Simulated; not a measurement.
# Fe2O2, PBE +U: a self-consistent calculation at fixed positions

Program: an electronic-structure code (development build), plane waves with its own PAW datasets. The cell is a known structure type with other elements put in, at an estimated volume. It was generated, and needn't be a real material.

## Input

Lengths are in Å, energies in eV and positions fractional. Keys for the starting density, mixing and convergence are left out.

```yaml
crystal:
  lattice:
    - [2.13854584, 2.13854584, 0.0]
    - [-2.13854584, 2.13854584, 0.0]
    - [0.0, 0.0, 4.27709167]
  atoms:
    - { symbol: Fe, position: [0.0, 0.0, 0.0], spin: 4.0 }
    - { symbol: Fe, position: [0.5, 0.5, 0.5], spin: 4.0 }
    - { symbol: O, position: [0.0, 0.0, 0.5] }
    - { symbol: O, position: [0.5, 0.5, 0.0] }
kpoints:
  mp_grid: { grid: [6, 6, 4], shift: [0.0, 0.0, 0.0] }
magnetization:
  spin_polarized: true
scf:
  occupations: { method: fermi_dirac }
hamiltonian:
  pseudopotentials: { kind: paw }
  xc: pbe
  hubbard:
    projectors: all-electron-ortho-atomic
    sites: [{ species: Fe, l: d, u_eff: 6.19 }]
basis:
  ecutwfc: 420
```

## Result

- Free energy: -10091.2124 eV per cell, -2522.8031 eV per atom (its zero depends on the PAW datasets)
- Energy extrapolated to zero smearing: -10091.2124 eV per cell
- Valence electrons: 44
- k-points at the start of the run: 76 (the crystal's symmetry wasn't imposed)
- Spin: collinear
- Total spin moment of the cell: about 8.0 μB

Electrons near each atom are the smooth valence density's integral over a sphere (radii in Å: Fe 1.40, O 0.95). The spheres may overlap, only waves up to 11 Å⁻¹ are summed, and the values aren't ionic charges. The spin moments are the program's own, from other spheres that don't overlap.

| Atom | Electrons | Spin moment, μB |
|---|---|---|
| Fe 1 | 15.52 | 3.50 |
| Fe 2 | 15.52 | 3.50 |
| O 3 | 5.78 | 0.17 |
| O 4 | 5.78 | 0.17 |

Long-wave Fourier components of the smooth valence density, as its integral over the cell times exp(-iG·r), in electrons:

| h k l | d, Å | Re | Im |
|---|---|---|---|
| 0 1 1 | 2.469 | 12.3 | 0.00 |
| 0 1 -1 | 2.469 | 12.3 | 0.00 |
| 1 0 1 | 2.469 | 12.2 | 0.00 |
| 1 0 -1 | 2.469 | 12.4 | 0.00 |
| 1 1 0 | 2.139 | 24.6 | 0.00 |
| 1 -1 0 | 2.139 | 24.6 | 0.00 |
| 0 0 2 | 2.139 | 24.6 | 0.00 |
| 1 1 -1 | 1.913 | 0.27 | 0.00 |
| 1 -1 -1 | 1.913 | -0.27 | 0.00 |
| 0 1 2 | 1.746 | -0.17 | 0.00 |
| 0 1 -2 | 1.746 | 0.17 | 0.00 |
| 0 2 0 | 1.512 | 15.9 | 0.00 |
| 2 0 0 | 1.512 | 15.8 | 0.00 |
| 1 1 2 | 1.512 | 15.6 | 0.00 |

This state isn't known to be the ground state.
